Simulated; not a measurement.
# ZrS, r2SCAN: a self-consistent calculation at fixed positions

Program: an electronic-structure code (development build), plane waves with its own PAW datasets. The cell matches entry 9008781 of the Crystallography Open Database, at 1.040 times its volume per atom.

## Input

Lengths are in Å, energies in eV and positions fractional. Keys for the starting density, mixing and convergence are left out.

```yaml
crystal:
  lattice:
    - [0.0, 2.659254, 2.659254]
    - [2.659254, 0.0, 2.659254]
    - [2.659254, 2.659254, 0.0]
  atoms:
    - { symbol: Zr, position: [0.0, 0.0, 0.0] }
    - { symbol: S, position: [0.5, 0.5, 0.5] }
kpoints:
  mp_grid: { grid: [6, 6, 6], shift: [0.0, 0.0, 0.0] }
magnetization:
  spin_polarized: false
scf:
  occupations: { method: fermi_dirac }
  lower_state_search: "off"
hamiltonian:
  pseudopotentials: { kind: paw }
  xc: r2scan
basis:
  ecutwfc: 500
```

## Result

- Free energy: -5103.9207 eV per cell, -2551.9603 eV per atom (its zero depends on the PAW datasets)
- Energy extrapolated to zero smearing: -5103.8941 eV per cell
- Valence electrons: 18
- k-points at the start of the run: 16
- Spin: not polarised

Electrons near each atom are the smooth valence density's integral over a sphere (radii in Å: Zr 1.40, S 1.32). The spheres may overlap, only waves up to 11 Å⁻¹ are summed, and the values aren't ionic charges.

| Atom | Electrons |
|---|---|
| Zr 1 | 10.02 |
| S 2 | 5.63 |

Long-wave Fourier components of the smooth valence density, as its integral over the cell times exp(-iG·r), in electrons:

| h k l | d, Å | Re | Im |
|---|---|---|---|
| 0 0 1 | 3.071 | 3.30 | 0.00 |
| 0 1 0 | 3.071 | 3.30 | 0.00 |
| 1 0 0 | 3.071 | 3.30 | 0.00 |
| 1 1 1 | 3.071 | 3.30 | 0.00 |
| 0 1 1 | 2.659 | 7.12 | 0.00 |
| 1 0 1 | 2.659 | 7.12 | 0.00 |
| 1 1 0 | 2.659 | 7.12 | 0.00 |
| 0 1 -1 | 1.880 | 3.34 | 0.00 |
| 1 0 -1 | 1.880 | 3.34 | 0.00 |
| 1 1 2 | 1.880 | 3.34 | 0.00 |
| 1 -1 0 | 1.880 | 3.34 | 0.00 |
| 1 2 1 | 1.880 | 3.34 | 0.00 |
| 2 1 1 | 1.880 | 3.34 | 0.00 |
| 0 1 2 | 1.604 | 1.74 | 0.00 |

This state isn't known to be the ground state.
